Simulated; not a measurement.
# WSr2O6Co, a composed functional: a self-consistent calculation at fixed positions

Program: an electronic-structure code (development build), plane waves with its own PAW datasets. The cell matches entry 1541622 of the Crystallography Open Database, at 1.034 times its volume per atom.

## Input

Lengths are in Å, energies in eV and positions fractional. Keys for the starting density, mixing and convergence are left out.

```yaml
crystal:
  lattice:
    - [0.0, 3.996614, 3.996614]
    - [3.996614, 0.0, 3.996614]
    - [3.996614, 3.996614, 0.0]
  atoms:
    - { symbol: W, position: [0.0, 0.0, 0.0] }
    - { symbol: Sr, position: [0.25, 0.25, 0.25] }
    - { symbol: Sr, position: [0.75, 0.75, 0.75] }
    - { symbol: O, position: [0.75, 0.25, 0.25] }
    - { symbol: O, position: [0.25, 0.75, 0.25] }
    - { symbol: O, position: [0.25, 0.75, 0.75] }
    - { symbol: O, position: [0.75, 0.25, 0.75] }
    - { symbol: O, position: [0.25, 0.25, 0.75] }
    - { symbol: O, position: [0.75, 0.75, 0.25] }
    - { symbol: Co, position: [0.5, 0.5, 0.5] }
kpoints:
  mp_grid: { grid: [4, 4, 4], shift: [0.0, 0.0, 0.0] }
magnetization:
  spin_polarized: false
scf:
  occupations: { method: fermi_dirac, width: 0.0421 }
  lower_state_search: "off"
hamiltonian:
  pseudopotentials: { kind: paw }
  xc: { exchange: { rpbe: 0.74, pbe: 0.26 }, correlation: pbesol }
basis:
  ecutwfc: 420
```

## Result

- Free energy: -26083.8770 eV per cell, -2608.3877 eV per atom (its zero depends on the PAW datasets)
- Energy extrapolated to zero smearing: -26083.8651 eV per cell
- Valence electrons: 87
- k-points at the start of the run: 8
- Spin: not polarised

Electrons near each atom are the smooth valence density's integral over a sphere (radii in Å: W 1.40, Sr 1.40, O 0.95, Co 1.39). The spheres may overlap, only waves up to 11 Å⁻¹ are summed, and the values aren't ionic charges.

| Atom | Electrons |
|---|---|
| W 1 | 12.87 |
| Sr 2 | 8.00 |
| Sr 3 | 8.00 |
| O 4 | 5.70 |
| O 5 | 5.70 |
| O 6 | 5.70 |
| O 7 | 5.70 |
| O 8 | 5.70 |
| O 9 | 5.70 |
| Co 10 | 17.10 |

Long-wave Fourier components of the smooth valence density, as its integral over the cell times exp(-iG·r), in electrons:

| h k l | d, Å | Re | Im |
|---|---|---|---|
| 0 0 1 | 4.615 | -4.53 | 0.00 |
| 0 1 0 | 4.615 | -4.53 | 0.00 |
| 1 0 0 | 4.615 | -4.53 | 0.00 |
| 1 1 1 | 4.615 | -4.53 | 0.00 |
| 0 1 1 | 3.997 | 21.3 | 0.00 |
| 1 0 1 | 3.997 | 21.3 | 0.00 |
| 1 1 0 | 3.997 | 21.3 | 0.00 |
| 0 1 -1 | 2.826 | 18.7 | 0.00 |
| 1 0 -1 | 2.826 | 18.7 | 0.00 |
| 1 1 2 | 2.826 | 18.7 | 0.00 |
| 1 2 1 | 2.826 | 18.7 | 0.00 |
| 1 -1 0 | 2.826 | 18.7 | 0.00 |
| 2 1 1 | 2.826 | 18.7 | 0.00 |
| 0 2 1 | 2.410 | -5.67 | 0.00 |

This state isn't known to be the ground state.
